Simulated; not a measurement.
# C2B4Li4, r2SCAN50: a self-consistent calculation at fixed positions

Program: an electronic-structure code (development build), plane waves with its own PAW datasets. The cell is strained, with displaced atoms. It was generated, and needn't be a real material.

## Input

Lengths are in Å, energies in eV and positions fractional. Keys for the starting density, mixing and convergence are left out.

```yaml
crystal:
  lattice:
    - [4.092854, -0.001826, -0.065079]
    - [-0.001826, 4.307915, -0.226066]
    - [-0.111726, -0.388101, 7.008485]
  atoms:
    - { symbol: C, position: [0.983267, 0.515566, 0.207393] }
    - { symbol: C, position: [0.486988, 0.988106, 0.771767] }
    - { symbol: B, position: [0.224373, 0.518671, 0.047055] }
    - { symbol: B, position: [0.503538, 0.782446, 0.950459] }
    - { symbol: B, position: [0.778931, 0.491646, 0.059409] }
    - { symbol: B, position: [0.507911, 0.220476, 0.939651] }
    - { symbol: Li, position: [0.98263, 0.01899, 0.506395] }
    - { symbol: Li, position: [0.509552, 0.494188, 0.503056] }
    - { symbol: Li, position: [0.496872, 0.998327, 0.21966] }
    - { symbol: Li, position: [0.005448, 0.519264, 0.783613] }
kpoints:
  mp_grid: { grid: [3, 3, 2], shift: [0, 0, 0] }
magnetization:
  spin_polarized: false
scf:
  occupations: { method: fermi_dirac }
hamiltonian:
  pseudopotentials: { kind: paw }
  xc: r2scan50
basis:
  ecutwfc: 500
```

## Result

The hybrid ran on the mesh above. Its free energy and density were then corrected to a 5×4×3 mesh, by adding the change that an r2SCAN run showed between the two meshes.

- Free energy: -1942.0718 eV per cell, -194.2072 eV per atom (its zero depends on the PAW datasets)
- Valence electrons: 32
- k-points at the start of the run: 10
- Spin: not polarised

Electrons near each atom are the smooth valence density's integral over a sphere (radii in Å: C 1.06, B 1.15, Li 1.40). The spheres may overlap, only waves up to 11 Å⁻¹ are summed, and the values aren't ionic charges.

| Atom | Electrons |
|---|---|
| C 1 | 4.21 |
| C 2 | 3.89 |
| B 3 | 3.37 |
| B 4 | 3.18 |
| B 5 | 3.88 |
| B 6 | 3.50 |
| Li 7 | 2.44 |
| Li 8 | 2.38 |
| Li 9 | 2.87 |
| Li 10 | 2.91 |

Long-wave Fourier components of the smooth valence density, as its integral over the cell times exp(-iG·r), in electrons:

| h k l | d, Å | Re | Im |
|---|---|---|---|
| 0 0 1 | 6.976 | 7.29 | 0.30 |
| 0 1 0 | 4.289 | -3.18 | 0.70 |
| 1 0 0 | 4.091 | -3.25 | 0.41 |
| 0 1 -1 | 3.843 | -3.30 | -2.68 |
| 1 0 -1 | 3.579 | -2.91 | 2.69 |
| 0 1 1 | 3.490 | -3.00 | 3.51 |
| 0 0 2 | 3.488 | 0.44 | -0.79 |
| 1 0 1 | 3.481 | -1.54 | -3.11 |
| 1 -1 0 | 2.966 | -6.13 | -0.49 |
| 1 1 0 | 2.955 | -5.42 | -0.20 |
| 0 1 -2 | 2.861 | -1.98 | -2.40 |
| 1 1 -1 | 2.821 | -5.43 | -0.07 |
| 1 -1 1 | 2.781 | -6.37 | -0.24 |
| 1 0 -2 | 2.697 | -1.64 | 1.91 |

This state isn't known to be the ground state.
